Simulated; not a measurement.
# Ga2Ca2N2, a composed functional: a self-consistent calculation at fixed positions

Program: an electronic-structure code (development build), plane waves with its own PAW datasets. The cell is strained, with displaced atoms. It was generated, and needn't be a real material.

## Input

Lengths are in Å, energies in eV and positions fractional. Keys for the starting density, mixing and convergence are left out.

```yaml
crystal:
  lattice:
    - [3.58222, 0.019013, 0.049106]
    - [0.019013, 3.63017, 0.076283]
    - [0.103961, 0.161499, 7.622217]
  atoms:
    - { symbol: Ga, position: [0.043378, 0.452069, 0.108024] }
    - { symbol: Ga, position: [0.539253, 0.023328, 0.90342] }
    - { symbol: Ca, position: [0.068638, 0.45639, 0.661108] }
    - { symbol: Ca, position: [0.466598, 0.047444, 0.337057] }
    - { symbol: "N", position: [0.013659, 0.500358, 0.344804] }
    - { symbol: "N", position: [0.50101, 0.008357, 0.681407] }
kpoints:
  mp_grid: { grid: [3, 3, 1], shift: [0, 0, 0] }
magnetization:
  spin_polarized: false
scf:
  occupations: { method: fermi_dirac }
hamiltonian:
  pseudopotentials: { kind: paw }
  xc: { exchange: pbesol, correlation: pbesol, exx: { coeff: 0.379 } }
basis:
  ecutwfc: 420
```

## Result

The hybrid ran on the mesh above. Its free energy and density were then corrected to a 5×5×3 mesh, by adding the change that a PBEsol run showed between the two meshes.

- Free energy: -11898.0408 eV per cell, -1983.0068 eV per atom (its zero depends on the PAW datasets)
- Valence electrons: 56
- k-points at the start of the run: 5
- Spin: not polarised

Electrons near each atom are the smooth valence density's integral over a sphere (radii in Å: Ga 1.40, Ca 1.40, N 1.02). The spheres may overlap, only waves up to 11 Å⁻¹ are summed, and the values aren't ionic charges.

| Atom | Electrons |
|---|---|
| Ga 1 | 12.34 |
| Ga 2 | 12.60 |
| Ca 3 | 8.60 |
| Ca 4 | 8.58 |
| N 5 | 4.88 |
| N 6 | 4.97 |

Long-wave Fourier components of the smooth valence density, as its integral over the cell times exp(-iG·r), in electrons:

| h k l | d, Å | Re | Im |
|---|---|---|---|
| 0 0 1 | 7.615 | 5.30 | -0.36 |
| 0 0 2 | 3.808 | -4.40 | 0.20 |
| 0 1 0 | 3.628 | 0.29 | -8.30 |
| 1 0 0 | 3.581 | -0.53 | -4.60 |
| 0 1 1 | 3.330 | 0.39 | 6.28 |
| 1 0 1 | 3.275 | -2.95 | -5.76 |
| 0 1 -1 | 3.223 | 2.18 | -9.13 |
| 1 0 -1 | 3.207 | 1.29 | 9.76 |
| 0 1 2 | 2.683 | -1.11 | 19.5 |
| 1 0 2 | 2.644 | -4.79 | -16.9 |
| 1 0 -2 | 2.574 | 4.72 | 20.1 |
| 0 1 -2 | 2.573 | 1.56 | -18.3 |
| 1 1 0 | 2.561 | -31.6 | 4.58 |
| 0 0 3 | 2.538 | 10.1 | -0.77 |

This state isn't known to be the ground state.
